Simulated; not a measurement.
# Fe4As4, a composed functional: a self-consistent calculation at fixed positions

Program: an electronic-structure code (development build), plane waves with its own PAW datasets. The cell matches entry 9008931 of the Crystallography Open Database, at 0.981 times its volume per atom.

## Input

Lengths are in Å, energies in eV and positions fractional. Keys for the starting density, mixing and convergence are left out.

```yaml
crystal:
  lattice:
    - [5.989527, 0.0, 0.0]
    - [0.0, 5.404286, 0.0]
    - [0.0, 0.0, 3.351472]
  atoms:
    - { symbol: Fe, position: [0.19, 0.01, 0.25] }
    - { symbol: Fe, position: [0.81, 0.99, 0.75] }
    - { symbol: Fe, position: [0.69, 0.49, 0.75] }
    - { symbol: Fe, position: [0.31, 0.51, 0.25] }
    - { symbol: As, position: [0.58, 0.2, 0.25] }
    - { symbol: As, position: [0.42, 0.8, 0.75] }
    - { symbol: As, position: [0.08, 0.3, 0.75] }
    - { symbol: As, position: [0.92, 0.7, 0.25] }
kpoints:
  mp_grid: { grid: [2, 2, 4], shift: [0, 0, 0] }
magnetization:
  spin_polarized: false
scf:
  occupations: { method: gaussian, width: 0.0216 }
hamiltonian:
  pseudopotentials: { kind: paw }
  xc:
    exchange: hjs_pbesol
    correlation: pbesol
    exx: { coeff: 0.296, omega: 0.183 }
basis:
  ecutwfc: 420
```

## Result

The hybrid ran on the mesh above. Its free energy and density were then corrected to a 3×4×5 mesh, by adding the change that a PBEsol run showed between the two meshes.

- Free energy: -37143.3043 eV per cell, -4642.9130 eV per atom (its zero depends on the PAW datasets)
- Valence electrons: 124
- k-points at the start of the run: 12
- Spin: not polarised

Electrons near each atom are the smooth valence density's integral over a sphere (radii in Å: Fe 1.40, As 1.40). The spheres may overlap, only waves up to 11 Å⁻¹ are summed, and the values aren't ionic charges.

| Atom | Electrons |
|---|---|
| Fe 1 | 16.18 |
| Fe 2 | 16.18 |
| Fe 3 | 16.18 |
| Fe 4 | 16.18 |
| As 5 | 14.41 |
| As 6 | 14.41 |
| As 7 | 14.41 |
| As 8 | 14.41 |

Long-wave Fourier components of the smooth valence density, as its integral over the cell times exp(-iG·r), in electrons:

| h k l | d, Å | Re | Im |
|---|---|---|---|
| 1 1 0 | 4.012 | 6.67 | 0.00 |
| 1 -1 0 | 4.012 | 6.67 | 0.00 |
| 2 0 0 | 2.995 | -12.0 | 0.00 |
| 1 0 1 | 2.925 | -23.2 | 0.00 |
| 1 0 -1 | 2.925 | 23.2 | 0.00 |
| 0 2 0 | 2.702 | 12.6 | 0.00 |
| 2 1 0 | 2.619 | -31.0 | 0.00 |
| 2 -1 0 | 2.619 | 31.0 | 0.00 |
| 1 1 1 | 2.572 | 28.9 | 0.00 |
| 1 1 -1 | 2.572 | -28.9 | 0.00 |
| 1 -1 1 | 2.572 | -28.9 | 0.00 |
| 1 -1 -1 | 2.572 | 28.9 | 0.00 |
| 1 2 0 | 2.463 | 5.16 | 0.00 |
| 1 -2 0 | 2.463 | -5.16 | 0.00 |

This state isn't known to be the ground state.
